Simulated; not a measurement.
# PdCl, r2SCAN with spin-orbit coupling: a self-consistent calculation at fixed positions

Program: an electronic-structure code (development build), plane waves with its own PAW datasets. The cell is a known structure type with other elements put in, at an estimated volume. It was generated, and needn't be a real material.

## Input

Lengths are in Å, energies in eV and positions fractional. Keys for the starting density, mixing and convergence are left out.

```yaml
crystal:
  lattice:
    - [0.0, 2.656121, 2.656121]
    - [2.656121, 0.0, 2.656121]
    - [2.656121, 2.656121, 0.0]
  atoms:
    - { symbol: Pd, position: [0.5, 0.5, 0.5], spin: 1, spin_axis: [0.22555, -0.88901, -0.39849] }
    - { symbol: Cl, position: [0.0, 0.0, 0.0] }
kpoints:
  mp_grid: { grid: [6, 6, 6], shift: [0.0, 0.0, 0.0] }
magnetization:
  noncollinear: true
  spin_orbit: true
scf:
  occupations: { method: fermi_dirac }
hamiltonian:
  pseudopotentials: { kind: paw_fr }
  xc: r2scan
basis:
  ecutwfc: 500
```

## Result

- Free energy: -8061.9465 eV per cell, -4030.9732 eV per atom (its zero depends on the PAW datasets)
- Energy extrapolated to zero smearing: -8061.9286 eV per cell
- Valence electrons: 25
- k-points at the start of the run: 112
- Spin: spinor wavefunctions
- Total spin moment of the cell: about (0.2, -0.6, -0.3) μB

Electrons near each atom are the smooth valence density's integral over a sphere (radii in Å: Pd 1.40, Cl 1.28). The spheres may overlap, only waves up to 11 Å⁻¹ are summed, and the values aren't ionic charges. The spin moments are the program's own, under a smooth weight round each atom that overlaps its neighbours', so an atom can show some of a neighbour's spin and they needn't add up to the total.

| Atom | Electrons | Spin moment (x, y, z), μB |
|---|---|---|
| Pd 1 | 17.01 | 0.11, -0.44, -0.20 |
| Cl 2 | 6.25 | 0.03, -0.12, -0.06 |

Long-wave Fourier components of the smooth valence density, as its integral over the cell times exp(-iG·r), in electrons:

| h k l | d, Å | Re | Im |
|---|---|---|---|
| 0 0 1 | 3.067 | -8.30 | 0.00 |
| 0 1 0 | 3.067 | -8.30 | 0.00 |
| 1 0 0 | 3.067 | -8.30 | 0.00 |
| 1 1 1 | 3.067 | -8.30 | 0.00 |
| 0 1 1 | 2.656 | 13.4 | 0.00 |
| 1 0 1 | 2.656 | 13.4 | 0.00 |
| 1 1 0 | 2.656 | 13.4 | 0.00 |
| 0 1 -1 | 1.878 | 7.88 | 0.00 |
| 1 0 -1 | 1.878 | 7.88 | 0.00 |
| 1 1 2 | 1.878 | 7.88 | 0.00 |
| 1 2 1 | 1.878 | 7.88 | 0.00 |
| 1 -1 0 | 1.878 | 7.88 | 0.00 |
| 2 1 1 | 1.878 | 7.88 | 0.00 |
| 0 1 2 | 1.602 | -4.56 | 0.00 |

This state isn't known to be the ground state.
